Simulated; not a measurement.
# Ge8Pt4La4, a composed functional: a self-consistent calculation at fixed positions

Program: an electronic-structure code (development build), plane waves with its own PAW datasets. The cell is a known structure type with other elements put in, then strained and with its atoms displaced. It was generated, and needn't be a real material.

## Input

Lengths are in Å, energies in eV and positions fractional. Keys for the starting density, mixing and convergence are left out.

```yaml
crystal:
  lattice:
    - [-0.028303, 8.984806, -0.019601]
    - [4.455027, -0.013959, 0.018046]
    - [2.179364, 4.503637, -8.419844]
  atoms:
    - { symbol: Ge, position: [0.41505, 0.454157, 0.155497] }
    - { symbol: Ge, position: [0.609222, 0.616229, 0.839432] }
    - { symbol: Pt, position: [0.609718, 0.3808, 0.270608] }
    - { symbol: Pt, position: [0.120273, 0.34986, 0.289377] }
    - { symbol: Pt, position: [0.391379, 0.622501, 0.741443] }
    - { symbol: Pt, position: [0.907611, 0.580982, 0.668196] }
    - { symbol: La, position: [0.236449, 0.208338, 0.583508] }
    - { symbol: La, position: [0.816483, 0.816535, 0.392517] }
    - { symbol: Ge, position: [0.101933, 0.606692, 0.867377] }
    - { symbol: Ge, position: [0.897445, 0.439486, 0.178081] }
    - { symbol: La, position: [0.223566, 0.042943, 0.976655] }
    - { symbol: La, position: [0.773278, 0.990747, 0.97796] }
    - { symbol: Ge, position: [0.559031, 0.144632, 0.590797] }
    - { symbol: Ge, position: [0.872093, 0.17483, 0.62784] }
    - { symbol: Ge, position: [0.456246, 0.778269, 0.354755] }
    - { symbol: Ge, position: [0.163323, 0.808165, 0.417367] }
kpoints:
  mp_grid: { grid: [3, 4, 2], shift: [0.0, 0.5, 0.5] }
magnetization:
  spin_polarized: false
scf:
  occupations: { method: fermi_dirac }
  lower_state_search: "off"
hamiltonian:
  pseudopotentials: { kind: paw }
  xc: { exchange: rpw86, correlation: vwn5 }
basis:
  ecutwfc: 420
```

## Result

- Free energy: -111167.3857 eV per cell, -6947.9616 eV per atom (its zero depends on the PAW datasets)
- Energy extrapolated to zero smearing: -111167.2678 eV per cell
- Valence electrons: 228
- k-points at the start of the run: 12
- Spin: not polarised

Electrons near each atom are the smooth valence density's integral over a sphere (radii in Å: Ge 1.40, Pt 1.40, La 1.40). The spheres may overlap, only waves up to 11 Å⁻¹ are summed, and the values aren't ionic charges.

| Atom | Electrons |
|---|---|
| Ge 1 | 13.17 |
| Ge 2 | 13.10 |
| Pt 3 | 17.31 |
| Pt 4 | 17.14 |
| Pt 5 | 17.25 |
| Pt 6 | 17.67 |
| La 7 | 8.40 |
| La 8 | 8.34 |
| Ge 9 | 13.37 |
| Ge 10 | 13.37 |
| La 11 | 8.30 |
| La 12 | 8.25 |
| Ge 13 | 13.04 |
| Ge 14 | 13.97 |
| Ge 15 | 13.30 |
| Ge 16 | 13.30 |

Long-wave Fourier components of the smooth valence density, as its integral over the cell times exp(-iG·r), in electrons:

| h k l | d, Å | Re | Im |
|---|---|---|---|
| 0 0 1 | 8.419 | -23.0 | -2.24 |
| 1 0 1 | 7.941 | -7.84 | 3.43 |
| 1 0 0 | 7.913 | -1.62 | -1.86 |
| 1 0 2 | 4.769 | 32.1 | -9.62 |
| 1 0 -1 | 4.751 | 4.42 | -5.03 |
| 2 0 1 | 4.492 | -24.3 | -6.29 |
| 0 1 0 | 4.315 | -44.7 | 4.01 |
| 0 1 1 | 4.298 | -37.8 | 10.5 |
| 0 0 2 | 4.209 | -39.9 | 2.30 |
| 1 -1 0 | 4.001 | -10.5 | 6.90 |
| 1 1 1 | 3.981 | -6.51 | -1.68 |
| 2 0 2 | 3.970 | 31.7 | -19.5 |
| 2 0 0 | 3.956 | 16.4 | 0.39 |
| 1 -1 1 | 3.627 | 11.3 | -1.87 |

This state isn't known to be the ground state.
